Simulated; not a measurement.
# CoS4H2, revPBE with spin-orbit coupling: a self-consistent calculation at fixed positions

Program: an electronic-structure code (development build), plane waves with its own PAW datasets. The cell is a known structure type with other elements put in, then strained and with its atoms displaced. It was generated, and needn't be a real material.

## Input

Lengths are in Å, energies in eV and positions fractional. Keys for the starting density, mixing and convergence are left out.

```yaml
crystal:
  lattice:
    - [0.002303, 3.162734, -0.000985]
    - [3.567827, -1.580321, 4.984977]
    - [2.757455, 0.003555, -4.98708]
  atoms:
    - { symbol: Co, position: [0.01805, 0.034753, 0.001897], spin: 3, spin_axis: [0.48388, 0.00062, -0.87513] }
    - { symbol: S, position: [0.339377, 0.747456, 0.998763] }
    - { symbol: S, position: [0.724741, 0.305092, 0.954349] }
    - { symbol: S, position: [0.196457, 0.259033, 0.440789] }
    - { symbol: S, position: [0.841283, 0.792784, 0.56478] }
    - { symbol: H, position: [0.269919, 0.510254, 0.25783] }
    - { symbol: H, position: [0.674891, 0.481983, 0.644148] }
kpoints:
  mp_grid: { grid: [6, 3, 4], shift: [0.5, 0.0, 0.0] }
magnetization:
  noncollinear: true
  spin_orbit: true
scf:
  occupations: { method: fermi_dirac, width: 0.0536 }
hamiltonian:
  pseudopotentials: { kind: paw_fr }
  xc: revpbe
total_charge: 1
basis:
  ecutwfc: 420
```

## Result

- Free energy: -8781.5501 eV per cell, -1254.5072 eV per atom (its zero depends on the PAW datasets)
- Energy extrapolated to zero smearing: -8781.5256 eV per cell
- Valence electrons: 42
- k-points at the start of the run: 72
- Spin: spinor wavefunctions
- Total spin moment of the cell: about (0.0, 0.1, -0.6) μB

Electrons near each atom are the smooth valence density's integral over a sphere (radii in Å: Co 1.39, S 1.32, H 0.66). The spheres may overlap, only waves up to 11 Å⁻¹ are summed, and the values aren't ionic charges. The spin moments are the program's own, under a smooth weight round each atom that overlaps its neighbours', so an atom can show some of a neighbour's spin and they needn't add up to the total.

| Atom | Electrons | Spin moment (x, y, z), μB |
|---|---|---|
| Co 1 | 16.80 | 0.02, 0.05, -0.43 |
| S 2 | 4.96 | 0.00, 0.01, -0.11 |
| S 3 | 4.98 | 0.00, 0.00, -0.03 |
| S 4 | 4.94 | 0.00, 0.00, -0.01 |
| S 5 | 4.84 | 0.00, 0.00, 0.00 |
| H 6 | 0.40 | 0.00, 0.00, -0.01 |
| H 7 | 0.46 | 0.00, 0.00, -0.01 |

Long-wave Fourier components of the smooth valence density, as its integral over the cell times exp(-iG·r), in electrons:

| h k l | d, Å | Re | Im |
|---|---|---|---|
| 0 1 0 | 5.535 | 12.7 | -3.24 |
| 0 0 1 | 5.145 | 15.0 | 1.08 |
| 0 1 -1 | 4.986 | 14.8 | -2.69 |
| 0 1 1 | 3.153 | 10.2 | -2.27 |
| 0 2 -1 | 3.043 | 12.0 | -4.57 |
| 1 0 0 | 3.042 | 12.6 | -1.38 |
| 1 -1 0 | 3.040 | 13.1 | 1.72 |
| 0 1 -2 | 2.847 | 8.03 | -1.61 |
| 0 2 0 | 2.768 | 4.13 | -2.34 |
| 1 -1 1 | 2.766 | 6.18 | 1.06 |
| 1 0 -1 | 2.764 | 11.7 | -0.97 |
| 0 0 2 | 2.573 | 16.8 | 0.23 |
| 1 0 1 | 2.494 | 6.49 | -1.28 |
| 0 2 -2 | 2.493 | 4.80 | -1.72 |

This state isn't known to be the ground state.
